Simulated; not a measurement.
# Bi2In2, a composed functional: a self-consistent calculation at fixed positions

Program: an electronic-structure code (development build), plane waves with its own PAW datasets. The cell is a slab in vacuum. It was generated, and needn't be a real material.

## Input

Lengths are in Å, energies in eV and positions fractional. Keys for the starting density, mixing and convergence are left out.

```yaml
crystal:
  lattice:
    - [4.922697, 0.0, 0.0]
    - [0.008692, -4.850024, 0.0]
    - [0.0, 0.0, 19.44314539]
  atoms:
    - { symbol: Bi, position: [0.05135, 0.334411, 0.56282794] }
    - { symbol: Bi, position: [0.543523, 0.63365, 0.43717206] }
    - { symbol: In, position: [0.013729, 0.95825, 0.44540566] }
    - { symbol: In, position: [0.519576, 0.91748, 0.56000444] }
kpoints:
  mp_grid: { grid: [4, 4, 1], shift: [0.0, 0.0, 0.0] }
magnetization:
  spin_polarized: false
scf:
  occupations: { method: cold, width: 0.1542 }
  lower_state_search: "off"
hamiltonian:
  pseudopotentials: { kind: paw }
  xc:
    exchange: { pbe: { weight: 1.0, kappa: 0.998, mu: 0.2061 } }
    correlation: { pbe: { weight: 1.0, beta: 0.0722 } }
efield:
  axis: 3
  dipole_correction: true
basis:
  ecutwfc: 420
```

## Result

- Free energy: -35923.5179 eV per cell, -8980.8795 eV per atom (its zero depends on the PAW datasets)
- Energy extrapolated to zero smearing: -35923.5154 eV per cell
- Valence electrons: 56
- k-points at the start of the run: 10
- Spin: not polarised

Electrons near each atom are the smooth valence density's integral over a sphere (radii in Å: Bi 1.40, In 1.40). The spheres may overlap, only waves up to 11 Å⁻¹ are summed, and the values aren't ionic charges.

| Atom | Electrons |
|---|---|
| Bi 1 | 12.78 |
| Bi 2 | 12.87 |
| In 3 | 11.44 |
| In 4 | 11.40 |

Long-wave Fourier components of the smooth valence density, as its integral over the cell times exp(-iG·r), in electrons:

| h k l | d, Å | Re | Im |
|---|---|---|---|
| 0 0 1 | 19.443 | -51.1 | 0.41 |
| 0 0 2 | 9.722 | 38.0 | -0.62 |
| 0 0 3 | 6.481 | -20.3 | 0.53 |
| 1 0 0 | 4.923 | -0.14 | -0.16 |
| 0 0 4 | 4.861 | 2.54 | -0.16 |
| 0 1 0 | 4.850 | 5.39 | 6.34 |
| 1 0 1 | 4.772 | 1.82 | 1.38 |
| 1 0 -1 | 4.772 | -1.81 | -1.07 |
| 0 1 1 | 4.706 | 0.83 | -5.19 |
| 0 1 -1 | 4.706 | -11.2 | -6.54 |
| 1 0 2 | 4.392 | -2.83 | -2.04 |
| 1 0 -2 | 4.392 | 3.52 | 1.75 |
| 0 1 2 | 4.340 | -6.03 | 3.44 |
| 0 1 -2 | 4.340 | 15.1 | 5.66 |

This state isn't known to be the ground state.
